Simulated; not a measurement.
# F12K2V2Cs4, revPBE: a self-consistent calculation at fixed positions

Program: an electronic-structure code (development build), plane waves with its own PAW datasets. The cell is a slab in vacuum. It was generated, and needn't be a real material.

## Input

Lengths are in Å, energies in eV and positions fractional. Keys for the starting density, mixing and convergence are left out.

```yaml
crystal:
  lattice:
    - [6.526572, 0.0, 0.0]
    - [0.318853, -6.291138, 0.0]
    - [0.0, 0.0, 21.697631]
  atoms:
    - { symbol: F, position: [0.128653, 0.86669, 0.032804] }
    - { symbol: F, position: [0.656899, 0.292589, 0.245826] }
    - { symbol: F, position: [0.414672, 0.548245, 0.166853] }
    - { symbol: F, position: [0.88222, 0.958405, 0.390273] }
    - { symbol: F, position: [0.631325, 0.352868, 0.073938] }
    - { symbol: F, position: [0.121288, 0.783064, 0.291369] }
    - { symbol: F, position: [0.825965, 0.144122, 0.160298] }
    - { symbol: F, position: [0.286034, 0.548467, 0.389787] }
    - { symbol: F, position: [0.839604, 0.536613, 0.170774] }
    - { symbol: F, position: [0.291947, 0.045632, 0.378236] }
    - { symbol: F, position: [0.403646, 0.120337, 0.158927] }
    - { symbol: F, position: [0.916848, 0.57297, 0.381643] }
    - { symbol: K, position: [0.13089, 0.81147, 0.175929] }
    - { symbol: K, position: [0.626599, 0.288701, 0.389073] }
    - { symbol: V, position: [0.602844, 0.309187, 0.14799] }
    - { symbol: V, position: [0.096836, 0.747482, 0.378537] }
    - { symbol: Cs, position: [0.106802, 0.367832, 0.054648] }
    - { symbol: Cs, position: [0.608653, 0.777365, 0.269164] }
    - { symbol: Cs, position: [0.634205, 0.872492, 0.058612] }
    - { symbol: Cs, position: [0.125147, 0.307093, 0.266924] }
kpoints:
  mp_grid: { grid: [3, 3, 1], shift: [0.0, 0.5, 0.0] }
magnetization:
  spin_polarized: false
scf:
  occupations: { method: fermi_dirac }
  lower_state_search: "off"
hamiltonian:
  pseudopotentials: { kind: paw }
  xc: revpbe
basis:
  ecutwfc: 420
```

## Result

- Free energy: -41358.8605 eV per cell, -2067.9430 eV per atom (its zero depends on the PAW datasets)
- Energy extrapolated to zero smearing: -41358.5135 eV per cell
- Valence electrons: 164
- k-points at the start of the run: 5
- Spin: not polarised

Electrons near each atom are the smooth valence density's integral over a sphere (radii in Å: F 0.96, K 1.40, V 1.40, Cs 1.40). The spheres may overlap, only waves up to 11 Å⁻¹ are summed, and the values aren't ionic charges.

| Atom | Electrons |
|---|---|
| F 1 | 6.64 |
| F 2 | 6.69 |
| F 3 | 6.74 |
| F 4 | 6.72 |
| F 5 | 6.85 |
| F 6 | 6.73 |
| F 7 | 6.78 |
| F 8 | 6.78 |
| F 9 | 6.69 |
| F 10 | 6.66 |
| F 11 | 6.76 |
| F 12 | 6.84 |
| K 13 | 7.88 |
| K 14 | 7.82 |
| V 15 | 14.18 |
| V 16 | 13.96 |
| Cs 17 | 6.70 |
| Cs 18 | 6.71 |
| Cs 19 | 6.70 |
| Cs 20 | 6.71 |

Long-wave Fourier components of the smooth valence density, as its integral over the cell times exp(-iG·r), in electrons:

| h k l | d, Å | Re | Im |
|---|---|---|---|
| 0 0 1 | 21.698 | 14.8 | -117 |
| 0 0 2 | 10.849 | -22.2 | -7.09 |
| 0 0 3 | 7.232 | 3.78 | -40.1 |
| 1 0 0 | 6.518 | 4.76 | 0.55 |
| 0 1 0 | 6.291 | -7.30 | -1.08 |
| 1 0 1 | 6.243 | -11.6 | 8.70 |
| 1 0 -1 | 6.243 | -15.8 | 10.7 |
| 0 1 1 | 6.042 | -3.40 | -7.16 |
| 0 1 -1 | 6.042 | 1.57 | -22.3 |
| 1 0 2 | 5.587 | 21.6 | 20.5 |
| 1 0 -2 | 5.587 | -13.0 | -26.8 |
| 0 1 2 | 5.442 | -19.1 | 8.27 |
| 0 1 -2 | 5.442 | 30.3 | -1.86 |
| 0 0 4 | 5.424 | -43.2 | 10.9 |

This state isn't known to be the ground state.
